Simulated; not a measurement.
# Se4Ce2Cs2, PBE: a self-consistent calculation at fixed positions

Program: an electronic-structure code (development build), plane waves with its own PAW datasets. The cell is a known structure type with other elements put in, at an estimated volume. It was generated, and needn't be a real material.

## Input

Lengths are in Å, energies in eV and positions fractional. Keys for the starting density, mixing and convergence are left out.

```yaml
crystal:
  lattice:
    - [0.0, 7.70843007, 0.0]
    - [4.45046813, 0.0, 0.0]
    - [-2.22523406, 1.28473533, 7.99886164]
  atoms:
    - { symbol: Se, position: [0.38275, 0.85175, 0.7035] }
    - { symbol: Se, position: [0.88275, 0.35175, 0.7035] }
    - { symbol: Se, position: [0.11725, 0.64825, 0.2965] }
    - { symbol: Se, position: [0.61725, 0.14825, 0.2965] }
    - { symbol: Ce, position: [0.25, 0.25, 0.5] }
    - { symbol: Ce, position: [0.75, 0.75, 0.5] }
    - { symbol: Cs, position: [0.0, 0.0, 0.0] }
    - { symbol: Cs, position: [0.5, 0.5, 0.0] }
kpoints:
  mp_grid: { grid: [3, 4, 3], shift: [0.0, 0.5, 0.0] }
magnetization:
  spin_polarized: true
scf:
  occupations: { method: fermi_dirac, width: 0.0257 }
hamiltonian:
  pseudopotentials: { kind: paw }
  xc: pbe
basis:
  ecutwfc: 420
```

## Result

- Free energy: -46382.3328 eV per cell, -5797.7916 eV per atom (its zero depends on the PAW datasets)
- Energy extrapolated to zero smearing: -46382.3319 eV per cell
- Valence electrons: 106
- k-points at the start of the run: 18
- Spin: collinear
- Total spin moment of the cell: about 2.0 μB

Electrons near each atom are the smooth valence density's integral over a sphere (radii in Å: Se 1.40, Ce 1.40, Cs 1.40). The spheres may overlap, only waves up to 11 Å⁻¹ are summed, and the values aren't ionic charges. The spin moments are the program's own, from other spheres that don't overlap.

| Atom | Electrons | Spin moment, μB |
|---|---|---|
| Se 1 | 15.10 | -0.02 |
| Se 2 | 15.10 | -0.02 |
| Se 3 | 15.10 | -0.02 |
| Se 4 | 15.10 | -0.02 |
| Ce 5 | 9.26 | 0.99 |
| Ce 6 | 9.26 | 0.99 |
| Cs 7 | 6.71 | 0.00 |
| Cs 8 | 6.71 | 0.00 |

Long-wave Fourier components of the smooth valence density, as the integral over the cell of the density times exp(-iG·r), in electrons:

| h k l | d, Å | Re | Im |
|---|---|---|---|
| 0 0 1 | 7.999 | -22.9 | 0.00 |
| 0 0 2 | 3.999 | -20.1 | 0.00 |
| 1 1 0 | 3.805 | 1.16 | 0.00 |
| 1 -1 1 | 3.805 | 1.16 | 0.00 |
| 2 0 0 | 3.805 | 1.16 | 0.00 |
| 1 -1 0 | 3.670 | -27.8 | 0.00 |
| 1 1 -1 | 3.670 | -27.8 | 0.00 |
| 2 0 1 | 3.670 | -27.8 | 0.00 |
| 1 1 1 | 3.243 | 59.9 | 0.00 |
| 1 -1 2 | 3.243 | 59.9 | 0.00 |
| 2 0 -1 | 3.243 | 59.9 | 0.00 |
| 1 1 -2 | 3.005 | 17.2 | 0.00 |
| 1 -1 -1 | 3.005 | 17.2 | 0.00 |
| 2 0 2 | 3.005 | 17.2 | 0.00 |

This state isn't known to be the ground state. An open f shell has many self-consistent states, and a run often ends in a higher one.
